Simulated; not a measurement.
# KMo6S8, r2SCAN: a self-consistent calculation at fixed positions

Program: an electronic-structure code (development build), plane waves with its own PAW datasets. The cell is a known structure type with other elements put in, at an estimated volume. It was generated, and needn't be a real material.

## Input

Lengths are in Å, energies in eV and positions fractional. Keys for the starting density, mixing and convergence are left out.

```yaml
crystal:
  lattice:
    - [6.434806, 0.0, 0.0]
    - [0.226877, 6.526257, 0.0]
    - [0.09347, 0.090854, 6.562225]
  atoms:
    - { symbol: K, position: [0.0, 0.0, 0.0] }
    - { symbol: Mo, position: [0.23322, 0.5616, 0.42152] }
    - { symbol: Mo, position: [0.76678, 0.4384, 0.57848] }
    - { symbol: Mo, position: [0.41918, 0.22702, 0.56285] }
    - { symbol: Mo, position: [0.58082, 0.77298, 0.43715] }
    - { symbol: Mo, position: [0.5645, 0.41778, 0.22751] }
    - { symbol: Mo, position: [0.4355, 0.58222, 0.77249] }
    - { symbol: S, position: [0.125, 0.3822, 0.746] }
    - { symbol: S, position: [0.875, 0.6178, 0.254] }
    - { symbol: S, position: [0.2511, 0.24, 0.2457] }
    - { symbol: S, position: [0.7489, 0.76, 0.7543] }
    - { symbol: S, position: [0.3816, 0.7411, 0.1261] }
    - { symbol: S, position: [0.6184, 0.2589, 0.8739] }
    - { symbol: S, position: [0.7458, 0.123, 0.3785] }
    - { symbol: S, position: [0.2542, 0.877, 0.6215] }
kpoints:
  mp_grid: { grid: [3, 3, 3], shift: [0.0, 0.0, 0.5] }
magnetization:
  spin_polarized: false
scf:
  occupations: { method: methfessel_paxton, width: 0.0331 }
  lower_state_search: "off"
hamiltonian:
  pseudopotentials: { kind: paw }
  xc: r2scan
basis:
  ecutwfc: 500
```

## Result

- Free energy: -38607.7655 eV per cell, -2573.8510 eV per atom (its zero depends on the PAW datasets)
- Energy extrapolated to zero smearing: -38607.7654 eV per cell
- Valence electrons: 141
- k-points at the start of the run: 14
- Spin: not polarised

Electrons near each atom are the smooth valence density's integral over a sphere (radii in Å: K 1.40, Mo 1.40, S 1.32). The spheres may overlap, only waves up to 11 Å⁻¹ are summed, and the values aren't ionic charges.

| Atom | Electrons |
|---|---|
| K 1 | 7.93 |
| Mo 2 | 13.02 |
| Mo 3 | 13.02 |
| Mo 4 | 13.02 |
| Mo 5 | 13.02 |
| Mo 6 | 13.04 |
| Mo 7 | 13.04 |
| S 8 | 5.54 |
| S 9 | 5.54 |
| S 10 | 5.60 |
| S 11 | 5.60 |
| S 12 | 5.55 |
| S 13 | 5.55 |
| S 14 | 5.55 |
| S 15 | 5.55 |

Long-wave Fourier components of the smooth valence density, as its integral over the cell times exp(-iG·r), in electrons:

| h k l | d, Å | Re | Im |
|---|---|---|---|
| 0 0 1 | 6.562 | -32.9 | 0.00 |
| 0 1 0 | 6.526 | -32.6 | 0.00 |
| 1 0 0 | 6.430 | -33.8 | 0.00 |
| 1 1 0 | 4.662 | 15.9 | 0.00 |
| 0 1 1 | 4.660 | 14.9 | 0.00 |
| 1 0 1 | 4.625 | 16.5 | 0.00 |
| 0 1 -1 | 4.596 | 13.7 | 0.00 |
| 1 0 -1 | 4.562 | 13.5 | 0.00 |
| 1 -1 0 | 4.503 | 13.9 | 0.00 |
| 1 1 1 | 3.836 | 18.7 | 0.00 |
| 1 1 -1 | 3.765 | 10.0 | 0.00 |
| 1 -1 1 | 3.713 | 9.04 | 0.00 |
| 1 -1 -1 | 3.713 | 10.0 | 0.00 |
| 0 0 2 | 3.281 | -1.37 | 0.00 |

This state isn't known to be the ground state.
